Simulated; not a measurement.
# RuZr, PBE with spin-orbit coupling: a self-consistent calculation at fixed positions

Program: an electronic-structure code (development build), plane waves with its own PAW datasets. The cell is a known structure type with other elements put in, at an estimated volume. It was generated, and needn't be a real material.

## Input

Lengths are in Å, energies in eV and positions fractional. Keys for the starting density, mixing and convergence are left out.

```yaml
crystal:
  lattice:
    - [3.231388, 0.0, 0.0]
    - [0.0, 3.231388, 0.0]
    - [0.0, 0.0, 3.231388]
  atoms:
    - { symbol: Ru, position: [0.0, 0.0, 0.0] }
    - { symbol: Zr, position: [0.5, 0.5, 0.5] }
kpoints:
  mp_grid: { grid: [6, 6, 6], shift: [0.5, 0.5, 0.5] }
magnetization:
  noncollinear: true
  spin_orbit: true
scf:
  occupations: { method: fermi_dirac }
hamiltonian:
  pseudopotentials: { kind: paw_fr }
  xc: pbe
basis:
  ecutwfc: 420
```

## Result

- Free energy: -10066.2609 eV per cell, -5033.1305 eV per atom (its zero depends on the PAW datasets)
- Energy extrapolated to zero smearing: -10066.2477 eV per cell
- Valence electrons: 28
- k-points at the start of the run: 10
- Spin: spinor wavefunctions, with every site's spin moment under 0.01 μB

Electrons near each atom are the smooth valence density's integral over a sphere (radii in Å: Ru 1.40, Zr 1.40). The spheres may overlap, only waves up to 11 Å⁻¹ are summed, and the values aren't ionic charges.

| Atom | Electrons |
|---|---|
| Ru 1 | 15.28 |
| Zr 2 | 10.26 |

Long-wave Fourier components of the smooth valence density, as its integral over the cell times exp(-iG·r), in electrons:

| h k l | d, Å | Re | Im |
|---|---|---|---|
| 0 0 1 | 3.231 | 3.89 | 0.00 |
| 0 1 0 | 3.231 | 3.89 | 0.00 |
| 1 0 0 | 3.231 | 3.89 | 0.00 |
| 0 1 1 | 2.285 | 11.1 | 0.00 |
| 0 1 -1 | 2.285 | 11.1 | 0.00 |
| 1 0 1 | 2.285 | 11.1 | 0.00 |
| 1 0 -1 | 2.285 | 11.1 | 0.00 |
| 1 1 0 | 2.285 | 11.1 | 0.00 |
| 1 -1 0 | 2.285 | 11.1 | 0.00 |
| 1 1 1 | 1.866 | 2.32 | 0.00 |
| 1 1 -1 | 1.866 | 2.32 | 0.00 |
| 1 -1 1 | 1.866 | 2.32 | 0.00 |
| 1 -1 -1 | 1.866 | 2.32 | 0.00 |
| 0 0 2 | 1.616 | 5.54 | 0.00 |

This state isn't known to be the ground state.
